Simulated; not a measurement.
# HgAg2I4, Hartree-Fock: a self-consistent calculation at fixed positions

Program: an electronic-structure code (development build), plane waves with its own PAW datasets. The cell is strained, with displaced atoms. It was generated, and needn't be a real material.

## Input

Lengths are in Å, energies in eV and positions fractional. Keys for the starting density, mixing and convergence are left out.

```yaml
crystal:
  lattice:
    - [-0.004291, 6.427755, 0.0101]
    - [6.453332, -0.004291, 0.017487]
    - [3.207035, 3.201632, -6.431626]
  atoms:
    - { symbol: Hg, position: [0.998497, 0.003105, 0.998131] }
    - { symbol: Ag, position: [0.496217, 0.472946, 0.008527] }
    - { symbol: I, position: [0.38996, 0.406136, 0.724912] }
    - { symbol: I, position: [0.609567, 0.140458, 0.2424] }
    - { symbol: I, position: [0.857797, 0.858856, 0.752954] }
    - { symbol: I, position: [0.13872, 0.632406, 0.269344] }
    - { symbol: Ag, position: [0.742495, 0.231342, 0.513207] }
kpoints:
  mp_grid: { grid: [2, 2, 2], shift: [0, 0, 0] }
magnetization:
  spin_polarized: false
scf:
  occupations: { method: fermi_dirac }
hamiltonian:
  pseudopotentials: { kind: paw }
  xc: hf
basis:
  ecutwfc: 420
```

## Result

The hybrid ran on the mesh above. Its free energy and density were then corrected to a 3×3×3 mesh, by adding the change that a PBE run showed between the two meshes.

- Free energy: -58554.0715 eV per cell, -8364.8674 eV per atom (its zero depends on the PAW datasets)
- Valence electrons: 126
- k-points at the start of the run: 8
- Spin: not polarised

Electrons near each atom are the smooth valence density's integral over a sphere (radii in Å: Hg 1.40, Ag 1.40, I 1.40). The spheres may overlap, only waves up to 11 Å⁻¹ are summed, and the values aren't ionic charges.

| Atom | Electrons |
|---|---|
| Hg 1 | 18.34 |
| Ag 2 | 18.14 |
| I 3 | 15.14 |
| I 4 | 15.20 |
| I 5 | 15.15 |
| I 6 | 15.11 |
| Ag 7 | 18.03 |

Long-wave Fourier components of the smooth valence density, as its integral over the cell times exp(-iG·r), in electrons:

| h k l | d, Å | Re | Im |
|---|---|---|---|
| 0 0 1 | 6.445 | 14.5 | 0.64 |
| 0 1 0 | 5.783 | -0.85 | -17.1 |
| 1 0 0 | 5.760 | -4.33 | 16.6 |
| 0 1 1 | 5.758 | -0.16 | 12.0 |
| 1 0 1 | 5.745 | -3.93 | -12.4 |
| 1 -1 0 | 4.557 | 15.8 | -1.35 |
| 1 1 1 | 4.551 | 15.5 | -2.53 |
| 1 1 0 | 3.728 | 45.4 | 51.8 |
| 1 -1 1 | 3.724 | 39.0 | 42.2 |
| 1 -1 -1 | 3.718 | 45.6 | -48.2 |
| 1 1 2 | 3.707 | 42.3 | -45.0 |
| 0 1 -1 | 3.586 | 3.38 | 11.7 |
| 1 0 -1 | 3.577 | 5.14 | -12.3 |
| 0 1 2 | 3.568 | -3.89 | -16.4 |

This state isn't known to be the ground state.
